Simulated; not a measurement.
# SPr2F2, r2SCAN: a self-consistent calculation at fixed positions

Program: an electronic-structure code (development build), plane waves with its own PAW datasets. The cell is a crystal's, with a point defect. It was generated, and needn't be a real material.

## Input

Lengths are in Å, energies in eV and positions fractional. Keys for the starting density, mixing and convergence are left out.

```yaml
crystal:
  lattice:
    - [4.050996, 0.018691, -0.004053]
    - [0.018691, 4.015064, 0.006168]
    - [-0.00709, 0.010792, 7.066474]
  atoms:
    - { symbol: S, position: [0.751762, 0.756534, 0.357619] }
    - { symbol: Pr, position: [0.268473, 0.245412, 0.233801] }
    - { symbol: Pr, position: [0.765517, 0.754031, 0.768207] }
    - { symbol: F, position: [0.770238, 0.24793, 0.002211] }
    - { symbol: F, position: [0.257653, 0.747407, 0.996867] }
kpoints:
  mp_grid: { grid: [5, 5, 3], shift: [0.0, 0.5, 0.0] }
magnetization:
  spin_polarized: false
scf:
  occupations: { method: fermi_dirac }
  lower_state_search: standard
hamiltonian:
  pseudopotentials: { kind: paw }
  xc: r2scan
basis:
  ecutwfc: 500
```

## Result

- Free energy: -16429.2368 eV per cell, -3285.8474 eV per atom (its zero depends on the PAW datasets)
- Energy extrapolated to zero smearing: -16428.8588 eV per cell
- Valence electrons: 46
- k-points at the start of the run: 38
- Spin: not polarised

Electrons near each atom are the smooth valence density's integral over a sphere (radii in Å: S 1.32, Pr 1.40, F 0.96). The spheres may overlap, only waves up to 11 Å⁻¹ are summed, and the values aren't ionic charges.

| Atom | Electrons |
|---|---|
| S 1 | 5.39 |
| Pr 2 | 10.29 |
| Pr 3 | 10.29 |
| F 4 | 6.73 |
| F 5 | 6.73 |

Long-wave Fourier components of the smooth valence density, as its integral over the cell times exp(-iG·r), in electrons:

| h k l | d, Å | Re | Im |
|---|---|---|---|
| 0 0 1 | 7.066 | 12.4 | -4.07 |
| 1 0 0 | 4.051 | 0.36 | 3.88 |
| 0 1 0 | 4.015 | 0.57 | 3.86 |
| 0 0 2 | 3.533 | -2.33 | 3.43 |
| 1 0 -1 | 3.517 | 11.0 | -3.45 |
| 1 0 1 | 3.511 | -10.1 | -0.67 |
| 0 1 1 | 3.495 | -11.0 | -2.14 |
| 0 1 -1 | 3.486 | 10.8 | -1.86 |
| 1 1 0 | 2.865 | -2.33 | 0.46 |
| 1 -1 0 | 2.838 | 2.23 | 0.03 |
| 1 0 -2 | 2.665 | 4.26 | -0.65 |
| 1 0 2 | 2.660 | -3.23 | -0.23 |
| 0 1 2 | 2.656 | -4.72 | -0.31 |
| 1 1 1 | 2.656 | 10.5 | 0.87 |

This state isn't known to be the ground state.
